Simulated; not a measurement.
# ThCl6Cs2, PBEsol: a self-consistent calculation at fixed positions

Program: an electronic-structure code (development build), plane waves with its own PAW datasets. The cell is strained, with displaced atoms. It was generated, and needn't be a real material.

## Input

Lengths are in Å, energies in eV and positions fractional. Keys for the starting density, mixing and convergence are left out.

```yaml
crystal:
  lattice:
    - [7.830243, -0.013359, -0.00891]
    - [-3.92669, 6.874374, -0.064762]
    - [-0.007066, -0.063381, 6.190227]
  atoms:
    - { symbol: Th, position: [0.005014, 0.003376, 0.000205] }
    - { symbol: Cl, position: [0.174057, 0.819248, 0.257175] }
    - { symbol: Cl, position: [0.176961, 0.365136, 0.261171] }
    - { symbol: Cl, position: [0.635533, 0.813878, 0.257128] }
    - { symbol: Cl, position: [0.82592, 0.178658, 0.746924] }
    - { symbol: Cl, position: [0.359331, 0.17477, 0.736257] }
    - { symbol: Cl, position: [0.824258, 0.638986, 0.750072] }
    - { symbol: Cs, position: [0.332202, 0.668738, 0.748519] }
    - { symbol: Cs, position: [0.674921, 0.335081, 0.255851] }
kpoints:
  mp_grid: { grid: [3, 3, 3], shift: [0.5, 0.5, 0.5] }
magnetization:
  spin_polarized: false
scf:
  occupations: { method: gaussian, width: 0.0458 }
  lower_state_search: "off"
hamiltonian:
  pseudopotentials: { kind: paw }
  xc: pbesol
basis:
  ecutwfc: 420
```

## Result

- Free energy: -30610.3033 eV per cell, -3401.1448 eV per atom (its zero depends on the PAW datasets)
- Energy extrapolated to zero smearing: -30610.3033 eV per cell
- Valence electrons: 72
- k-points at the start of the run: 14
- Spin: not polarised

Electrons near each atom are the smooth valence density's integral over a sphere (radii in Å: Th 1.40, Cl 1.28, Cs 1.40). The spheres may overlap, only waves up to 11 Å⁻¹ are summed, and the values aren't ionic charges.

| Atom | Electrons |
|---|---|
| Th 1 | 8.28 |
| Cl 2 | 6.15 |
| Cl 3 | 6.14 |
| Cl 4 | 6.14 |
| Cl 5 | 6.15 |
| Cl 6 | 6.14 |
| Cl 7 | 6.15 |
| Cs 8 | 6.67 |
| Cs 9 | 6.67 |

Long-wave Fourier components of the smooth valence density, as its integral over the cell times exp(-iG·r), in electrons:

| h k l | d, Å | Re | Im |
|---|---|---|---|
| 0 1 0 | 6.867 | 4.57 | 0.25 |
| 1 -1 0 | 6.812 | 4.19 | -0.01 |
| 1 0 0 | 6.792 | 5.65 | -0.28 |
| 0 0 1 | 6.189 | 6.68 | -0.02 |
| 0 1 -1 | 4.644 | 4.91 | -0.27 |
| 1 0 -1 | 4.603 | 8.34 | 0.32 |
| 1 -1 1 | 4.599 | 8.48 | 0.05 |
| 1 -1 -1 | 4.563 | 4.76 | -0.02 |
| 0 1 1 | 4.552 | 8.44 | 0.93 |
| 1 0 1 | 4.548 | 5.56 | 0.26 |
| 1 -2 0 | 3.958 | 5.98 | -0.53 |
| 1 1 0 | 3.946 | 5.92 | -0.89 |
| 2 -1 0 | 3.915 | 5.70 | -0.40 |
| 0 2 0 | 3.433 | -11.0 | -0.52 |

This state isn't known to be the ground state.
